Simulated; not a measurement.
# TaSe2, a composed functional: a self-consistent calculation at fixed positions

Program: an electronic-structure code (development build), plane waves with its own PAW datasets. The cell matches entry 2106934 of the Crystallography Open Database, at 1.044 times its volume per atom.

## Input

Lengths are in Å, energies in eV and positions fractional. Keys for the starting density, mixing and convergence are left out.

```yaml
crystal:
  lattice:
    - [0.0, 3.02803734, 12.34597268]
    - [1.73516177, 0.0, 12.34597268]
    - [1.73516177, 3.02803734, 0.0]
  atoms:
    - { symbol: Ta, position: [0.0, 0.0, 0.0] }
    - { symbol: Se, position: [0.26563, 0.59763, 0.40237] }
    - { symbol: Se, position: [0.40237, 0.73437, 0.26563] }
kpoints:
  mp_grid: { grid: [6, 6, 6], shift: [0.0, 0.5, 0.5] }
magnetization:
  spin_polarized: false
scf:
  occupations: { method: fermi_dirac, width: 0.0252 }
  lower_state_search: "off"
hamiltonian:
  pseudopotentials: { kind: paw }
  xc: { exchange: r2scan, correlation: pbe }
basis:
  ecutwfc: 500
```

## Result

- Free energy: -20900.3197 eV per cell, -6966.7732 eV per atom (its zero depends on the PAW datasets)
- Energy extrapolated to zero smearing: -20900.3170 eV per cell
- Valence electrons: 45
- k-points at the start of the run: 42
- Spin: not polarised

Electrons near each atom are the smooth valence density's integral over a sphere (radii in Å: Ta 1.40, Se 1.40). The spheres may overlap, only waves up to 11 Å⁻¹ are summed, and the values aren't ionic charges.

| Atom | Electrons |
|---|---|
| Ta 1 | 11.11 |
| Se 2 | 15.18 |
| Se 3 | 15.18 |

Long-wave Fourier components of the smooth valence density, as its integral over the cell times exp(-iG·r), in electrons:

| h k l | d, Å | Re | Im |
|---|---|---|---|
| 1 1 0 | 12.346 | 32.7 | 0.00 |
| 2 2 0 | 6.173 | 6.49 | 0.00 |
| 3 3 0 | 4.115 | -13.0 | 0.00 |
| 4 4 0 | 3.087 | -14.6 | 0.00 |
| 1 0 1 | 3.028 | -4.25 | 19.1 |
| 0 0 1 | 2.989 | -3.50 | -17.1 |
| 0 1 0 | 2.989 | -3.50 | 17.1 |
| 1 0 0 | 2.989 | -3.50 | -17.1 |
| 1 1 1 | 2.989 | -3.50 | -17.1 |
| 0 1 -1 | 2.941 | -0.60 | -12.3 |
| 2 1 1 | 2.941 | -0.60 | 12.3 |
| 1 1 -1 | 2.828 | 3.08 | 5.07 |
| 1 2 0 | 2.828 | 3.08 | 5.07 |
| 2 1 0 | 2.828 | 3.08 | -5.07 |

This state isn't known to be the ground state.
